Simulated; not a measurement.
# Ga2, a composed functional: a self-consistent calculation at fixed positions

Program: an electronic-structure code (development build), plane waves with its own PAW datasets. The cell is a known structure type with other elements put in, at an estimated volume. It was generated, and needn't be a real material.

## Input

Lengths are in Å, energies in eV and positions fractional. Keys for the starting density, mixing and convergence are left out.

```yaml
crystal:
  lattice:
    - [0.0, 2.461214, 2.461214]
    - [2.461214, 0.0, 2.461214]
    - [2.461214, 2.461214, 0.0]
  atoms:
    - { symbol: Ga, position: [0.0, 0.0, 0.0] }
    - { symbol: Ga, position: [0.25, 0.25, 0.25] }
kpoints:
  mp_grid: { grid: [6, 6, 6], shift: [0.0, 0.0, 0.0] }
magnetization:
  spin_polarized: false
scf:
  occupations: { method: fermi_dirac }
  lower_state_search: "off"
hamiltonian:
  pseudopotentials: { kind: paw }
  xc:
    exchange: { pbe: { weight: 1.0, kappa: 1.244, mu: 0.2633 } }
    correlation: lyp
basis:
  ecutwfc: 420
```

## Result

- Free energy: -7612.5298 eV per cell, -3806.2649 eV per atom (its zero depends on the PAW datasets)
- Energy extrapolated to zero smearing: -7612.5110 eV per cell
- Valence electrons: 26
- k-points at the start of the run: 16
- Spin: not polarised

Electrons near each atom are the smooth valence density's integral over a sphere (radii in Å: Ga 1.40). The spheres may overlap, only waves up to 11 Å⁻¹ are summed, and the values aren't ionic charges.

| Atom | Electrons |
|---|---|
| Ga 1 | 13.07 |
| Ga 2 | 13.07 |

Long-wave Fourier components of the smooth valence density, as its integral over the cell times exp(-iG·r), in electrons:

| h k l | d, Å | Re | Im |
|---|---|---|---|
| 0 0 1 | 2.842 | 8.84 | -8.84 |
| 0 1 0 | 2.842 | 8.84 | -8.84 |
| 1 0 0 | 2.842 | 8.84 | -8.84 |
| 1 1 1 | 2.842 | 8.84 | 8.84 |
| 1 2 1 | 1.740 | 12.2 | 0.00 |
| 2 1 1 | 1.740 | 12.2 | 0.00 |
| 0 1 -1 | 1.740 | 12.2 | 0.00 |
| 1 0 -1 | 1.740 | 12.2 | 0.00 |
| 1 1 2 | 1.740 | 12.2 | 0.00 |
| 1 -1 0 | 1.740 | 12.2 | 0.00 |
| 1 1 -1 | 1.484 | 5.22 | -5.22 |
| 1 2 0 | 1.484 | 5.22 | 5.22 |
| 2 1 0 | 1.484 | 5.22 | 5.22 |
| 2 2 1 | 1.484 | 5.22 | -5.22 |

This state isn't known to be the ground state.
